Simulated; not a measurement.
# Fe4Se4, a composed functional: a self-consistent calculation at fixed positions

Program: an electronic-structure code (development build), plane waves with its own PAW datasets. The cell is strained, with displaced atoms. It was generated, and needn't be a real material.

## Input

Lengths are in Å, energies in eV and positions fractional. Keys for the starting density, mixing and convergence are left out.

```yaml
crystal:
  lattice:
    - [3.834107, -0.028454, -5.451695]
    - [-0.018631, 3.757655, 0.006703]
    - [3.752274, -0.008807, 5.39586]
  atoms:
    - { symbol: Fe, position: [0.989835, 0.991144, 0.994864] }
    - { symbol: Fe, position: [0.477798, 0.988217, 0.466545] }
    - { symbol: Fe, position: [0.227834, 0.476914, 0.247815] }
    - { symbol: Fe, position: [0.717384, 0.518525, 0.742308] }
    - { symbol: Se, position: [0.372468, 0.522228, 0.646381] }
    - { symbol: Se, position: [0.842993, 0.475739, 0.118356] }
    - { symbol: Se, position: [0.372193, 0.029118, 0.137725] }
    - { symbol: Se, position: [0.87219, 0.042327, 0.631826] }
kpoints:
  mp_grid: { grid: [3, 5, 3], shift: [0.5, 0.5, 0.0] }
magnetization:
  spin_polarized: false
scf:
  occupations: { method: fermi_dirac }
  lower_state_search: "off"
hamiltonian:
  pseudopotentials: { kind: paw }
  xc: { exchange: b88, correlation: lda }
basis:
  ecutwfc: 420
```

## Result

- Free energy: -40136.9874 eV per cell, -5017.1234 eV per atom (its zero depends on the PAW datasets)
- Energy extrapolated to zero smearing: -40136.8697 eV per cell
- Valence electrons: 128
- k-points at the start of the run: 23
- Spin: not polarised

Electrons near each atom are the smooth valence density's integral over a sphere (radii in Å: Fe 1.40, Se 1.40). The spheres may overlap, only waves up to 11 Å⁻¹ are summed, and the values aren't ionic charges.

| Atom | Electrons |
|---|---|
| Fe 1 | 16.01 |
| Fe 2 | 16.27 |
| Fe 3 | 16.03 |
| Fe 4 | 16.17 |
| Se 5 | 15.30 |
| Se 6 | 15.22 |
| Se 7 | 15.62 |
| Se 8 | 15.27 |

Long-wave Fourier components of the smooth valence density, as the integral over the cell of the density times exp(-iG·r), in electrons:

| h k l | d, Å | Re | Im |
|---|---|---|---|
| 1 0 0 | 6.260 | -2.91 | 0.40 |
| 0 0 1 | 6.173 | 1.26 | -1.26 |
| 1 0 -1 | 5.423 | 54.6 | 3.22 |
| 1 0 1 | 3.793 | -0.70 | 3.07 |
| 0 1 0 | 3.757 | -0.20 | -4.34 |
| 2 0 -1 | 3.283 | -2.58 | -2.31 |
| 1 0 -2 | 3.245 | 2.02 | 5.60 |
| 1 -1 0 | 3.236 | 2.17 | 1.18 |
| 0 1 -1 | 3.218 | 3.82 | 2.08 |
| 1 1 0 | 3.207 | 2.60 | -5.69 |
| 0 1 1 | 3.201 | -5.69 | -5.78 |
| 2 0 0 | 3.130 | -4.67 | 40.6 |
| 1 -1 -1 | 3.094 | 10.2 | -47.8 |
| 0 0 2 | 3.087 | -5.71 | -39.5 |

This state isn't known to be the ground state. Spin polarisation was switched off, and a magnetic state may lie much lower.
